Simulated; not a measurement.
# Li2Hg, HSE06 with spin-orbit coupling: a self-consistent calculation at fixed positions

Program: an electronic-structure code (development build), plane waves with its own PAW datasets. The cell is a known structure type with other elements put in, at an estimated volume. It was generated, and needn't be a real material.

## Input

Lengths are in Å, energies in eV and positions fractional. Keys for the starting density, mixing and convergence are left out.

```yaml
crystal:
  lattice:
    - [0.0, 3.276272, 0.0]
    - [3.276272, 0.0, 0.0]
    - [1.638136, 1.638136, -5.924592]
  atoms:
    - { symbol: Li, position: [0.37, 0.37, 0.26] }
    - { symbol: Li, position: [0.63, 0.63, 0.74] }
    - { symbol: Hg, position: [0.0, 0.0, 0.0] }
kpoints:
  mp_grid: { grid: [3, 3, 2], shift: [0, 0, 0] }
magnetization:
  noncollinear: true
  spin_orbit: true
scf:
  occupations: { method: fermi_dirac }
hamiltonian:
  pseudopotentials: { kind: paw_fr }
  xc: hse06
basis:
  ecutwfc: 420
```

## Result

The hybrid ran on the mesh above. Its free energy and density were then corrected to a 6×6×3 mesh, by adding the change that a PBE run showed between the two meshes.

- Free energy: -14242.2371 eV per cell, -4747.4124 eV per atom (its zero depends on the PAW datasets)
- Valence electrons: 26
- k-points at the start of the run: 8
- Spin: spinor wavefunctions, with every site's spin moment under 0.01 μB

Electrons near each atom are the smooth valence density's integral over a sphere (radii in Å: Li 1.40, Hg 1.40). The spheres may overlap, only waves up to 11 Å⁻¹ are summed, and the values aren't ionic charges.

| Atom | Electrons |
|---|---|
| Li 1 | 2.61 |
| Li 2 | 2.61 |
| Hg 3 | 18.64 |

Long-wave Fourier components of the smooth valence density, as its integral over the cell times exp(-iG·r), in electrons:

| h k l | d, Å | Re | Im |
|---|---|---|---|
| 0 0 1 | 5.925 | 17.3 | 0.00 |
| 0 1 0 | 3.158 | 10.4 | 0.00 |
| 0 1 1 | 3.158 | 10.4 | 0.00 |
| 1 0 0 | 3.158 | 10.4 | 0.00 |
| 1 0 1 | 3.158 | 10.4 | 0.00 |
| 0 0 2 | 2.962 | 8.71 | 0.00 |
| 0 1 2 | 2.522 | 13.0 | 0.00 |
| 0 1 -1 | 2.522 | 13.0 | 0.00 |
| 1 0 2 | 2.522 | 13.0 | 0.00 |
| 1 0 -1 | 2.522 | 13.0 | 0.00 |
| 1 1 1 | 2.317 | 12.7 | 0.00 |
| 1 -1 0 | 2.317 | 12.7 | 0.00 |
| 1 1 0 | 2.158 | 8.46 | 0.00 |
| 1 1 2 | 2.158 | 8.45 | 0.00 |

This state isn't known to be the ground state.
